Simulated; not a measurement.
# Sn3Rh3Tm3, a composed functional: a self-consistent calculation at fixed positions

Program: an electronic-structure code (development build), plane waves with its own PAW datasets. The cell matches entry 7222604 of the Crystallography Open Database, at 1.044 times its volume per atom.

## Input

Lengths are in Å, energies in eV and positions fractional. Keys for the starting density, mixing and convergence are left out.

```yaml
crystal:
  lattice:
    - [3.822563, 6.620869, 0.0]
    - [-3.822563, 6.620869, 0.0]
    - [0.0, 0.0, 3.742936]
  atoms:
    - { symbol: Sn, position: [0.7349, 0.2651, 0.5] }
    - { symbol: Sn, position: [0.2651, 0.0, 0.5] }
    - { symbol: Sn, position: [0.0, 0.7349, 0.5] }
    - { symbol: Rh, position: [0.3333, 0.3334, 0.5] }
    - { symbol: Rh, position: [0.6667, 0.6666, 0.5] }
    - { symbol: Tm, position: [0.40225, 0.59775, 0.0] }
    - { symbol: Tm, position: [0.59775, 0.0, 0.0] }
    - { symbol: Tm, position: [0.0, 0.40225, 0.0] }
    - { symbol: Rh, position: [0.0, 0.0, 0.0] }
kpoints:
  mp_grid: { grid: [3, 3, 5], shift: [0.0, 0.0, 0.5] }
magnetization:
  spin_polarized: false
scf:
  occupations: { method: fermi_dirac, width: 0.0872 }
  lower_state_search: "off"
hamiltonian:
  pseudopotentials: { kind: paw }
  xc:
    exchange: { pbe: { weight: 1.0, kappa: 0.953, mu: 0.1639 } }
    correlation: { pbe: { weight: 1.0, beta: 0.0436 } }
basis:
  ecutwfc: 420
```

## Result

- Free energy: -75655.1135 eV per cell, -8406.1237 eV per atom (its zero depends on the PAW datasets)
- Energy extrapolated to zero smearing: -75654.6237 eV per cell
- Valence electrons: 162
- k-points at the start of the run: 12
- Spin: not polarised

Electrons near each atom are the smooth valence density's integral over a sphere (radii in Å: Sn 1.40, Rh 1.40, Tm 1.40). The spheres may overlap, only waves up to 11 Å⁻¹ are summed, and the values aren't ionic charges.

| Atom | Electrons |
|---|---|
| Sn 1 | 12.39 |
| Sn 2 | 12.39 |
| Sn 3 | 12.39 |
| Rh 4 | 16.25 |
| Rh 5 | 16.25 |
| Tm 6 | 20.93 |
| Tm 7 | 20.93 |
| Tm 8 | 20.93 |
| Rh 9 | 16.39 |

Long-wave Fourier components of the smooth valence density, as its integral over the cell times exp(-iG·r), in electrons:

| h k l | d, Å | Re | Im |
|---|---|---|---|
| 0 1 0 | 6.621 | -3.33 | 0.00 |
| 1 0 0 | 6.621 | -3.32 | 0.00 |
| 1 1 0 | 6.621 | -3.32 | 0.00 |
| 1 2 0 | 3.823 | 3.65 | 16.0 |
| 1 -1 0 | 3.823 | 3.65 | 16.0 |
| 2 1 0 | 3.823 | 3.65 | -16.0 |
| 0 0 1 | 3.743 | 11.4 | 0.00 |
| 0 2 0 | 3.310 | 19.3 | 0.00 |
| 2 0 0 | 3.310 | 19.3 | 0.00 |
| 2 2 0 | 3.310 | 19.3 | 0.00 |
| 0 1 1 | 3.258 | 5.47 | 0.00 |
| 0 1 -1 | 3.258 | 5.47 | 0.00 |
| 1 0 1 | 3.258 | 5.46 | 0.00 |
| 1 0 -1 | 3.258 | 5.46 | 0.00 |

This state isn't known to be the ground state.
